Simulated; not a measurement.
# Mn2S4Cs4, PBE: a self-consistent calculation at fixed positions

Program: an electronic-structure code (development build), plane waves with its own PAW datasets. The cell is strained, with displaced atoms. It was generated, and needn't be a real material.

## Input

Lengths are in Å, energies in eV and positions fractional. Keys for the starting density, mixing and convergence are left out.

```yaml
crystal:
  lattice:
    - [0.031128, 0.004787, 6.270938]
    - [7.470086, 0.040232, 0.03683]
    - [3.756008, 6.880802, -3.111911]
  atoms:
    - { symbol: Mn, position: [0.242676, 0.975239, 0.997516] }
    - { symbol: Mn, position: [0.739725, 0.02096, 0.974548] }
    - { symbol: S, position: [0.891307, 0.272264, 0.813675] }
    - { symbol: S, position: [0.101381, 0.714677, 0.198774] }
    - { symbol: S, position: [0.605891, 0.034915, 0.241282] }
    - { symbol: S, position: [0.406562, 0.938749, 0.791398] }
    - { symbol: Cs, position: [0.153826, 0.180616, 0.315776] }
    - { symbol: Cs, position: [0.851467, 0.836873, 0.699199] }
    - { symbol: Cs, position: [0.400627, 0.469428, 0.731208] }
    - { symbol: Cs, position: [0.645108, 0.51407, 0.247247] }
kpoints:
  mp_grid: { grid: [3, 3, 3], shift: [0.5, 0.5, 0.0] }
magnetization:
  spin_polarized: false
scf:
  occupations: { method: fermi_dirac }
  lower_state_search: "off"
hamiltonian:
  pseudopotentials: { kind: paw }
  xc: pbe
basis:
  ecutwfc: 420
```

## Result

- Free energy: -34093.8086 eV per cell, -3409.3809 eV per atom (its zero depends on the PAW datasets)
- Energy extrapolated to zero smearing: -34093.5910 eV per cell
- Valence electrons: 90
- k-points at the start of the run: 14
- Spin: not polarised

Electrons near each atom are the smooth valence density's integral over a sphere (radii in Å: Mn 1.40, S 1.32, Cs 1.40). The spheres may overlap, only waves up to 11 Å⁻¹ are summed, and the values aren't ionic charges.

| Atom | Electrons |
|---|---|
| Mn 1 | 14.22 |
| Mn 2 | 14.35 |
| S 3 | 5.34 |
| S 4 | 5.26 |
| S 5 | 5.21 |
| S 6 | 5.33 |
| Cs 7 | 6.71 |
| Cs 8 | 6.72 |
| Cs 9 | 6.72 |
| Cs 10 | 6.71 |

Long-wave Fourier components of the smooth valence density, as its integral over the cell times exp(-iG·r), in electrons:

| h k l | d, Å | Re | Im |
|---|---|---|---|
| 0 0 1 | 6.863 | 27.1 | 2.20 |
| 0 1 1 | 6.590 | 23.7 | 4.44 |
| 0 1 0 | 6.532 | 28.1 | 0.04 |
| 1 0 0 | 5.707 | -2.11 | 1.70 |
| 1 0 -1 | 5.701 | 1.95 | 1.96 |
| 1 1 0 | 4.826 | 4.06 | 0.08 |
| 1 -1 -1 | 4.779 | -2.43 | -1.89 |
| 1 1 1 | 3.963 | 0.77 | 1.09 |
| 1 1 -1 | 3.933 | 9.03 | -2.91 |
| 1 -1 -2 | 3.933 | 0.26 | 2.76 |
| 0 1 2 | 3.920 | 32.4 | 6.59 |
| 1 -1 0 | 3.912 | -0.27 | -0.27 |
| 0 1 -1 | 3.883 | 23.9 | -1.84 |
| 0 2 1 | 3.735 | 6.83 | 2.43 |

This state isn't known to be the ground state.
